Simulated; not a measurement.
# LaRu2Si2, a composed functional: a self-consistent calculation at fixed positions

Program: an electronic-structure code (development build), plane waves with its own PAW datasets. The cell is strained, with displaced atoms. It was generated, and needn't be a real material.

## Input

Lengths are in Å, energies in eV and positions fractional. Keys for the starting density, mixing and convergence are left out.

```yaml
crystal:
  lattice:
    - [0.004181, 4.246533, 0.047126]
    - [4.167954, 0.004181, -0.055139]
    - [2.151081, 2.069791, -5.083104]
  atoms:
    - { symbol: La, position: [0.008907, 0.029004, 0.954118] }
    - { symbol: Ru, position: [0.753884, 0.24166, 0.475456], spin: 2.0 }
    - { symbol: Ru, position: [0.247569, 0.774825, 0.487682], spin: 2.0 }
    - { symbol: Si, position: [0.370637, 0.406262, 0.220578] }
    - { symbol: Si, position: [0.546836, 0.632701, 0.778086] }
kpoints:
  mp_grid: { grid: [3, 3, 2], shift: [0, 0, 0] }
magnetization:
  spin_polarized: true
scf:
  occupations: { method: fermi_dirac }
hamiltonian:
  pseudopotentials: { kind: paw }
  xc:
    exchange: hjs_pbesol
    correlation: pbesol
    exx: { coeff: 0.158, omega: 0.29 }
basis:
  ecutwfc: 420
```

## Result

The hybrid ran on the mesh above. Its free energy and density were then corrected to a 5×5×4 mesh, by adding the change that a PBEsol run showed between the two meshes.

- Free energy: -19087.6804 eV per cell, -3817.5361 eV per atom (its zero depends on the PAW datasets)
- Valence electrons: 51
- k-points at the start of the run: 10
- Spin: collinear, with every site's spin moment under 0.01 μB

Electrons near each atom are the smooth valence density's integral over a sphere (radii in Å: La 1.40, Ru 1.40, Si 1.40). The spheres may overlap, only waves up to 11 Å⁻¹ are summed, and the values aren't ionic charges.

| Atom | Electrons |
|---|---|
| La 1 | 8.25 |
| Ru 2 | 15.20 |
| Ru 3 | 15.23 |
| Si 4 | 3.80 |
| Si 5 | 3.78 |

Long-wave Fourier components of the smooth valence density, as its integral over the cell times exp(-iG·r), in electrons:

| h k l | d, Å | Re | Im |
|---|---|---|---|
| 0 0 1 | 5.077 | -18.4 | -0.95 |
| 1 0 0 | 3.948 | 3.17 | -1.19 |
| 0 1 1 | 3.891 | -0.51 | 0.75 |
| 1 0 1 | 3.887 | 3.65 | 0.72 |
| 0 1 0 | 3.820 | 5.25 | -0.80 |
| 1 1 1 | 2.978 | -13.0 | -0.62 |
| 1 -1 0 | 2.970 | -13.2 | 0.42 |
| 1 0 -1 | 2.675 | 2.50 | -0.82 |
| 0 1 2 | 2.661 | 6.61 | 1.69 |
| 1 0 2 | 2.619 | 2.46 | 1.52 |
| 1 -1 -1 | 2.603 | 19.8 | -1.43 |
| 0 1 -1 | 2.594 | 2.20 | -1.25 |
| 1 1 2 | 2.572 | 18.8 | 3.77 |
| 1 1 0 | 2.565 | 19.4 | -1.53 |

This state isn't known to be the ground state.
